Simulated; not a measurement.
# Y2F2N2, a composed functional: a self-consistent calculation at fixed positions

Program: an electronic-structure code (development build), plane waves with its own PAW datasets. The cell is a known structure type with other elements put in, then strained and with its atoms displaced. It was generated, and needn't be a real material.

## Input

Lengths are in Å, energies in eV and positions fractional. Keys for the starting density, mixing and convergence are left out.

```yaml
crystal:
  lattice:
    - [3.826466, -0.017859, -0.001554]
    - [-1.928699, 3.339584, 0.057477]
    - [-1.920966, 1.227721, 6.454711]
  atoms:
    - { symbol: "Y", position: [0.284204, 0.823821, 0.70131] }
    - { symbol: "Y", position: [0.759906, 0.208105, 0.297581] }
    - { symbol: F, position: [0.337546, 0.58783, 0.129794] }
    - { symbol: F, position: [0.705504, 0.45535, 0.919928] }
    - { symbol: "N", position: [0.063229, 0.860395, 0.336126] }
    - { symbol: "N", position: [0.940369, 0.100999, 0.673732] }
kpoints:
  mp_grid: { grid: [6, 6, 3], shift: [0.0, 0.5, 0.5] }
magnetization:
  spin_polarized: false
scf:
  occupations: { method: fermi_dirac }
  lower_state_search: "off"
hamiltonian:
  pseudopotentials: { kind: paw }
  xc: { exchange: rpbe, correlation: none }
basis:
  ecutwfc: 420
```

## Result

- Free energy: -9969.7976 eV per cell, -1661.6329 eV per atom (its zero depends on the PAW datasets)
- Energy extrapolated to zero smearing: -9969.7170 eV per cell
- Valence electrons: 46
- k-points at the start of the run: 54
- Spin: not polarised

Electrons near each atom are the smooth valence density's integral over a sphere (radii in Å: Y 1.40, F 0.96, N 1.02). The spheres may overlap, only waves up to 11 Å⁻¹ are summed, and the values aren't ionic charges.

| Atom | Electrons |
|---|---|
| Y 1 | 9.19 |
| Y 2 | 9.13 |
| F 3 | 6.72 |
| F 4 | 6.70 |
| N 5 | 4.82 |
| N 6 | 4.85 |

Long-wave Fourier components of the smooth valence density, as its integral over the cell times exp(-iG·r), in electrons:

| h k l | d, Å | Re | Im |
|---|---|---|---|
| 0 0 1 | 6.432 | 0.56 | -1.54 |
| 1 -1 -1 | 3.292 | -2.35 | -1.58 |
| 1 0 0 | 3.266 | 1.51 | 0.66 |
| 0 1 0 | 3.262 | -0.87 | 1.68 |
| 0 0 2 | 3.216 | -10.5 | -0.70 |
| 0 1 1 | 3.180 | -14.7 | 2.81 |
| 1 -1 0 | 3.132 | -7.64 | 0.04 |
| 1 0 -1 | 3.111 | -8.37 | 1.48 |
| 1 -1 -2 | 2.764 | -7.05 | -3.12 |
| 1 0 1 | 2.747 | -4.69 | 1.61 |
| 0 1 -1 | 2.698 | -8.92 | -1.95 |
| 0 1 2 | 2.564 | -2.07 | -1.26 |
| 1 -1 1 | 2.500 | 4.92 | -0.15 |
| 1 0 -2 | 2.490 | 8.27 | 0.36 |

This state isn't known to be the ground state.
